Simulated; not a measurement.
# CsO2H2Cl2, PBE: a self-consistent calculation at fixed positions

Program: an electronic-structure code (development build), plane waves with its own PAW datasets. The system is an isolated atom, molecule or cluster in a periodic box.

## Input

Lengths are in Å, energies in eV and positions fractional. Keys for the starting density, mixing and convergence are left out.

```yaml
crystal:
  lattice:
    - [14.38548, 0.0, 0.0]
    - [0.0, 14.38548, 0.0]
    - [0.0, 0.0, 14.38548]
  atoms:
    - { symbol: Cs, position: [0.5, 0.5, 0.5] }
    - { symbol: O, position: [0.714604635, 0.5, 0.5] }
    - { symbol: H, position: [0.743105595, 0.5, 0.561172792] }
    - { symbol: O, position: [0.5, 0.714604635, 0.5] }
    - { symbol: H, position: [0.5, 0.743105595, 0.561172792] }
    - { symbol: Cl, position: [0.258773741, 0.5, 0.5] }
    - { symbol: Cl, position: [0.5, 0.258773741, 0.5] }
kpoints:
  mp_grid: { grid: [1, 1, 1], shift: [0.0, 0.0, 0.0] }
magnetization:
  spin_polarized: true
scf:
  occupations: { method: fermi_dirac }
hamiltonian:
  pseudopotentials: { kind: paw }
  xc: pbe
basis:
  ecutwfc: 420
```

## Result

- Free energy: -8992.7313 eV per cell, -1284.6759 eV per atom (its zero depends on the PAW datasets)
- Energy extrapolated to zero smearing: -8992.5288 eV per cell
- Valence electrons: 37
- k-points at the start of the run: 1
- Spin: collinear
- Total spin moment of the cell: about 3.0 μB

Electrons near each atom are the smooth valence density's integral over a sphere (radii in Å: Cs 1.40, O 0.95, H 0.66, Cl 1.28). The spheres may overlap, only waves up to 11 Å⁻¹ are summed, and the values aren't ionic charges. The spin moments are the program's own, from other spheres that don't overlap.

| Atom | Electrons | Spin moment, μB |
|---|---|---|
| Cs 1 | 6.68 | 0.00 |
| O 2 | 5.54 | 0.26 |
| H 3 | 1.05 | 0.00 |
| O 4 | 5.54 | 0.26 |
| H 5 | 1.05 | 0.00 |
| Cl 6 | 5.96 | 0.60 |
| Cl 7 | 5.96 | 0.60 |

Long-wave Fourier components of the smooth valence density, as its integral over the cell times exp(-iG·r), in electrons:

| h k l | d, Å | Re | Im |
|---|---|---|---|
| 0 0 1 | 14.386 | -35.8 | 0.51 |
| 0 1 0 | 14.386 | -23.7 | -0.20 |
| 1 0 0 | 14.386 | -23.7 | -0.20 |
| 0 1 1 | 10.172 | 22.7 | -0.16 |
| 0 1 -1 | 10.172 | 23.2 | 0.41 |
| 1 0 1 | 10.172 | 22.7 | -0.16 |
| 1 0 -1 | 10.172 | 23.2 | 0.41 |
| 1 1 0 | 10.172 | 11.1 | 0.15 |
| 1 -1 0 | 10.172 | 11.1 | 0.00 |
| 1 1 1 | 8.306 | -10.3 | 0.04 |
| 1 1 -1 | 8.306 | -11.2 | -0.08 |
| 1 -1 1 | 8.306 | -10.7 | 0.06 |
| 1 -1 -1 | 8.306 | -10.7 | -0.06 |
| 0 0 2 | 7.193 | 32.6 | -0.91 |

This state isn't known to be the ground state.
